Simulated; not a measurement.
# Mg4O4H4F4, PBE: a self-consistent calculation at fixed positions

Program: an electronic-structure code (development build), plane waves with its own PAW datasets. The cell is strained, with displaced atoms. It was generated, and needn't be a real material.

## Input

Lengths are in Å, energies in eV and positions fractional. Keys for the starting density, mixing and convergence are left out.

```yaml
crystal:
  lattice:
    - [9.678218, -0.01191, -0.207574]
    - [-0.003612, 3.01802, -0.041418]
    - [-0.095817, -0.063038, 4.746423]
  atoms:
    - { symbol: Mg, position: [0.13872, 0.767426, 0.516046] }
    - { symbol: Mg, position: [0.369526, 0.309454, 0.013036] }
    - { symbol: Mg, position: [0.632205, 0.751972, 0.003473] }
    - { symbol: Mg, position: [0.87479, 0.228177, 0.48835] }
    - { symbol: O, position: [0.455581, 0.730471, 0.795578] }
    - { symbol: O, position: [0.054625, 0.225318, 0.27828] }
    - { symbol: O, position: [0.95332, 0.706706, 0.689118] }
    - { symbol: O, position: [0.559182, 0.244996, 0.235823] }
    - { symbol: H, position: [0.930577, 0.799384, 0.932559] }
    - { symbol: H, position: [0.587801, 0.320583, 0.443033] }
    - { symbol: H, position: [0.434758, 0.727923, 0.56686] }
    - { symbol: H, position: [0.090566, 0.198233, 0.095241] }
    - { symbol: F, position: [0.210834, 0.191178, 0.764423] }
    - { symbol: F, position: [0.296661, 0.750713, 0.25232] }
    - { symbol: F, position: [0.692652, 0.259314, 0.7311] }
    - { symbol: F, position: [0.793633, 0.74823, 0.233883] }
kpoints:
  mp_grid: { grid: [2, 6, 4], shift: [0.5, 0.5, 0.0] }
magnetization:
  spin_polarized: false
scf:
  occupations: { method: fermi_dirac }
  lower_state_search: "off"
hamiltonian:
  pseudopotentials: { kind: paw }
  xc: pbe
basis:
  ecutwfc: 420
```

## Result

- Free energy: -13277.0173 eV per cell, -829.8136 eV per atom (its zero depends on the PAW datasets)
- Energy extrapolated to zero smearing: -13277.0173 eV per cell
- Valence electrons: 96
- k-points at the start of the run: 24
- Spin: not polarised

Electrons near each atom are the smooth valence density's integral over a sphere (radii in Å: Mg 1.40, O 0.95, H 0.66, F 0.96). The spheres may overlap, only waves up to 11 Å⁻¹ are summed, and the values aren't ionic charges.

| Atom | Electrons |
|---|---|
| Mg 1 | 10.10 |
| Mg 2 | 10.15 |
| Mg 3 | 10.17 |
| Mg 4 | 10.01 |
| O 5 | 5.87 |
| O 6 | 5.96 |
| O 7 | 5.81 |
| O 8 | 5.90 |
| H 9 | 0.61 |
| H 10 | 0.91 |
| H 11 | 0.77 |
| H 12 | 1.10 |
| F 13 | 6.81 |
| F 14 | 6.78 |
| F 15 | 6.76 |
| F 16 | 6.79 |

Long-wave Fourier components of the smooth valence density, as its integral over the cell times exp(-iG·r), in electrons:

| h k l | d, Å | Re | Im |
|---|---|---|---|
| 1 0 0 | 9.672 | -0.97 | -0.39 |
| 2 0 0 | 4.836 | -4.87 | -1.76 |
| 0 0 1 | 4.742 | -0.64 | -1.27 |
| 1 0 -1 | 4.330 | -24.9 | -0.46 |
| 1 0 1 | 4.189 | -22.7 | -0.83 |
| 2 0 -1 | 3.459 | -3.30 | -0.41 |
| 2 0 1 | 3.317 | 1.23 | 1.15 |
| 3 0 0 | 3.224 | 1.54 | 2.89 |
| 0 1 0 | 3.017 | -0.03 | 0.76 |
| 1 -1 0 | 2.883 | 3.31 | -0.45 |
| 1 1 0 | 2.878 | 4.33 | -1.05 |
| 3 0 -1 | 2.719 | 18.9 | -2.02 |
| 3 0 1 | 2.616 | 16.6 | -2.85 |
| 0 1 -1 | 2.577 | -5.22 | 1.58 |

This state isn't known to be the ground state.
